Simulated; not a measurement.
# I8Ca4Mg7, PBE: a self-consistent calculation at fixed positions

Program: an electronic-structure code (development build), plane waves with its own PAW datasets. The cell is a crystal's, with a point defect. It was generated, and needn't be a real material.

## Input

Lengths are in Å, energies in eV and positions fractional. Keys for the starting density, mixing and convergence are left out.

```yaml
crystal:
  lattice:
    - [2.428743, 7.28457, 6.006084]
    - [9.709314, 0.000876, 0.001224]
    - [2.42679, 2.426648, -6.003426]
  atoms:
    - { symbol: I, position: [0.21344, 0.07942, 0.453252] }
    - { symbol: I, position: [0.205658, 0.598434, 0.433874] }
    - { symbol: I, position: [0.700167, 0.361753, 0.923795] }
    - { symbol: I, position: [0.676439, 0.847523, 0.871993] }
    - { symbol: I, position: [0.291018, 0.160804, 0.072305] }
    - { symbol: I, position: [0.296826, 0.670386, 0.055604] }
    - { symbol: I, position: [0.787884, 0.40463, 0.545125] }
    - { symbol: I, position: [0.805152, 0.888937, 0.590951] }
    - { symbol: Ca, position: [0.008114, 0.964629, 0.997555] }
    - { symbol: Ca, position: [0.993241, 0.483239, 0.990072] }
    - { symbol: Ca, position: [0.498579, 0.250879, 0.464391] }
    - { symbol: Ca, position: [0.474003, 0.778249, 0.458808] }
    - { symbol: Mg, position: [0.375189, 0.439181, 0.880572] }
    - { symbol: Mg, position: [0.372853, 0.924349, 0.869479] }
    - { symbol: Mg, position: [0.861588, 0.189309, 0.383551] }
    - { symbol: Mg, position: [0.870803, 0.685239, 0.351294] }
    - { symbol: Mg, position: [0.110319, 0.313109, 0.591248] }
    - { symbol: Mg, position: [0.133658, 0.813043, 0.602767] }
    - { symbol: Mg, position: [0.62826, 0.066529, 0.143538] }
kpoints:
  mp_grid: { grid: [2, 2, 3], shift: [0.5, 0.5, 0.5] }
magnetization:
  spin_polarized: false
scf:
  occupations: { method: fermi_dirac, width: 0.0232 }
  lower_state_search: "off"
hamiltonian:
  pseudopotentials: { kind: paw }
  xc: pbe
total_charge: -1
basis:
  ecutwfc: 420
```

## Result

- Free energy: -80823.1647 eV per cell, -4253.8508 eV per atom (its zero depends on the PAW datasets)
- Energy extrapolated to zero smearing: -80823.1487 eV per cell
- Valence electrons: 247
- k-points at the start of the run: 6
- Spin: not polarised

Electrons near each atom are the smooth valence density's integral over a sphere (radii in Å: I 1.40, Ca 1.40, Mg 1.40). The spheres may overlap, only waves up to 11 Å⁻¹ are summed, and the values aren't ionic charges.

| Atom | Electrons |
|---|---|
| I 1 | 15.26 |
| I 2 | 15.22 |
| I 3 | 15.19 |
| I 4 | 15.29 |
| I 5 | 15.19 |
| I 6 | 15.23 |
| I 7 | 15.21 |
| I 8 | 15.30 |
| Ca 9 | 8.37 |
| Ca 10 | 8.36 |
| Ca 11 | 8.37 |
| Ca 12 | 8.40 |
| Mg 13 | 8.91 |
| Mg 14 | 9.00 |
| Mg 15 | 8.93 |
| Mg 16 | 8.85 |
| Mg 17 | 8.91 |
| Mg 18 | 8.99 |
| Mg 19 | 8.88 |

Long-wave Fourier components of the smooth valence density, as its integral over the cell times exp(-iG·r), in electrons:

| h k l | d, Å | Re | Im |
|---|---|---|---|
| 1 0 0 | 9.004 | 2.98 | -8.80 |
| 0 1 0 | 8.545 | 9.13 | 1.91 |
| 1 1 0 | 7.636 | -1.21 | 2.36 |
| 0 1 1 | 6.441 | -7.41 | -2.61 |
| 0 0 1 | 6.176 | -11.7 | 6.96 |
| 1 0 -1 | 6.004 | -11.5 | -2.13 |
| 1 -1 -1 | 5.384 | 1.51 | -8.04 |
| 1 -1 0 | 5.353 | -13.9 | -1.96 |
| 1 1 1 | 5.105 | 4.98 | 4.19 |
| 2 1 0 | 4.699 | -3.51 | -8.13 |
| 1 1 -1 | 4.547 | -6.70 | 4.99 |
| 2 0 0 | 4.502 | -58.6 | 7.86 |
| 1 2 0 | 4.501 | -50.3 | -4.87 |
| 1 0 1 | 4.501 | -42.4 | -8.58 |

This state isn't known to be the ground state.
